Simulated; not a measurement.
# N2B8Os6, a composed functional: a self-consistent calculation at fixed positions

Program: an electronic-structure code (development build), plane waves with its own PAW datasets. The cell is a known structure type with other elements put in, then strained and with its atoms displaced. It was generated, and needn't be a real material.

## Input

Lengths are in Å, energies in eV and positions fractional. Keys for the starting density, mixing and convergence are left out.

```yaml
crystal:
  lattice:
    - [2.793909, 0.014219, 0.006855]
    - [1.368009, -5.710274, 0.028881]
    - [-0.022965, 0.041889, -9.39721]
  atoms:
    - { symbol: "N", position: [0.503426, 0.001138, 0.996593] }
    - { symbol: "N", position: [0.488446, 0.00138, 0.491401] }
    - { symbol: B, position: [0.132377, 0.698193, 0.888493] }
    - { symbol: B, position: [0.876327, 0.313369, 0.390778] }
    - { symbol: B, position: [0.844674, 0.31905, 0.104094] }
    - { symbol: B, position: [0.143394, 0.689301, 0.611878] }
    - { symbol: B, position: [0.36936, 0.245754, 0.74879] }
    - { symbol: B, position: [0.640057, 0.74589, 0.254742] }
    - { symbol: Os, position: [0.01466, 0.97078, 0.75104] }
    - { symbol: Os, position: [0.99325, 0.033296, 0.248567] }
    - { symbol: B, position: [0.650241, 0.694759, 0.750798] }
    - { symbol: B, position: [0.34886, 0.306023, 0.25012] }
    - { symbol: Os, position: [0.196427, 0.598677, 0.39299] }
    - { symbol: Os, position: [0.813972, 0.403441, 0.890271] }
    - { symbol: Os, position: [0.807496, 0.398096, 0.608984] }
    - { symbol: Os, position: [0.196161, 0.599966, 0.108847] }
kpoints:
  mp_grid: { grid: [7, 3, 2], shift: [0.5, 0.0, 0.0] }
magnetization:
  spin_polarized: false
scf:
  occupations: { method: fermi_dirac }
  lower_state_search: "off"
hamiltonian:
  pseudopotentials: { kind: paw }
  xc: { exchange: { slater: 0.51, rpbe: 0.49 }, correlation: pbe }
basis:
  ecutwfc: 420
```

## Result

- Free energy: -69215.1811 eV per cell, -4325.9488 eV per atom (its zero depends on the PAW datasets)
- Energy extrapolated to zero smearing: -69215.0695 eV per cell
- Valence electrons: 130
- k-points at the start of the run: 22
- Spin: not polarised

Electrons near each atom are the smooth valence density's integral over a sphere (radii in Å: N 1.02, B 1.15, Os 1.40). The spheres may overlap, only waves up to 11 Å⁻¹ are summed, and the values aren't ionic charges.

| Atom | Electrons |
|---|---|
| N 1 | 4.25 |
| N 2 | 4.24 |
| B 3 | 3.40 |
| B 4 | 3.45 |
| B 5 | 3.41 |
| B 6 | 3.41 |
| B 7 | 3.76 |
| B 8 | 3.70 |
| Os 9 | 15.65 |
| Os 10 | 15.52 |
| B 11 | 3.71 |
| B 12 | 3.67 |
| Os 13 | 15.71 |
| Os 14 | 15.68 |
| Os 15 | 15.67 |
| Os 16 | 15.67 |

Long-wave Fourier components of the smooth valence density, as its integral over the cell times exp(-iG·r), in electrons:

| h k l | d, Å | Re | Im |
|---|---|---|---|
| 0 0 1 | 9.397 | 0.05 | 0.19 |
| 0 1 0 | 5.717 | -13.7 | -0.29 |
| 0 1 -1 | 4.904 | -8.66 | 0.24 |
| 0 1 1 | 4.865 | 8.97 | 0.31 |
| 0 0 2 | 4.698 | -13.4 | 0.66 |
| 0 1 -2 | 3.646 | -19.6 | -0.15 |
| 0 1 2 | 3.614 | -20.2 | 0.64 |
| 0 0 3 | 3.132 | -0.52 | -0.70 |
| 0 2 0 | 2.858 | 25.2 | -0.40 |
| 0 1 -3 | 2.757 | -16.3 | -0.20 |
| 0 2 -1 | 2.742 | 22.9 | 0.06 |
| 0 1 3 | 2.737 | 16.1 | -0.33 |
| 0 2 1 | 2.728 | -22.0 | -0.06 |
| 1 0 0 | 2.720 | 21.7 | -0.76 |

This state isn't known to be the ground state.
